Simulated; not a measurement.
# NaBr, r2SCAN: a self-consistent calculation at fixed positions

Program: an electronic-structure code (development build), plane waves with its own PAW datasets. The cell is a known structure type with other elements put in, at an estimated volume. It was generated, and needn't be a real material.

## Input

Lengths are in Å, energies in eV and positions fractional. Keys for the starting density, mixing and convergence are left out.

```yaml
crystal:
  lattice:
    - [0.0, 2.943446, 2.943446]
    - [2.943446, 0.0, 2.943446]
    - [2.943446, 2.943446, 0.0]
  atoms:
    - { symbol: Na, position: [0.0, 0.0, 0.0] }
    - { symbol: Br, position: [0.25, 0.25, 0.25] }
kpoints:
  mp_grid: { grid: [5, 5, 5], shift: [0.0, 0.0, 0.0] }
magnetization:
  spin_polarized: false
scf:
  occupations: { method: methfessel_paxton, width: 0.2533 }
  lower_state_search: "off"
hamiltonian:
  pseudopotentials: { kind: paw }
  xc: r2scan
basis:
  ecutwfc: 500
```

## Result

- Free energy: -4284.4469 eV per cell, -2142.2235 eV per atom (its zero depends on the PAW datasets)
- Energy extrapolated to zero smearing: -4284.4469 eV per cell
- Valence electrons: 16
- k-points at the start of the run: 10
- Spin: not polarised

Electrons near each atom are the smooth valence density's integral over a sphere (radii in Å: Na 1.40, Br 1.40). The spheres may overlap, only waves up to 11 Å⁻¹ are summed, and the values aren't ionic charges.

| Atom | Electrons |
|---|---|
| Na 1 | 8.56 |
| Br 2 | 6.24 |

Long-wave Fourier components of the smooth valence density, as the integral over the cell of the density times exp(-iG·r), in electrons:

| h k l | d, Å | Re | Im |
|---|---|---|---|
| 0 0 1 | 3.399 | 6.97 | -3.63 |
| 0 1 0 | 3.399 | 6.97 | -3.63 |
| 1 0 0 | 3.399 | 6.97 | -3.63 |
| 1 1 1 | 3.399 | 6.97 | 3.63 |
| 0 1 1 | 2.943 | 3.82 | 0.00 |
| 1 0 1 | 2.943 | 3.82 | 0.00 |
| 1 1 0 | 2.943 | 3.82 | 0.00 |
| 0 1 -1 | 2.081 | 6.44 | 0.00 |
| 1 0 -1 | 2.081 | 6.44 | 0.00 |
| 1 1 2 | 2.081 | 6.44 | 0.00 |
| 1 2 1 | 2.081 | 6.44 | 0.00 |
| 1 -1 0 | 2.081 | 6.44 | 0.00 |
| 2 1 1 | 2.081 | 6.44 | 0.00 |
| 0 1 2 | 1.775 | 4.82 | 0.27 |

This state isn't known to be the ground state.
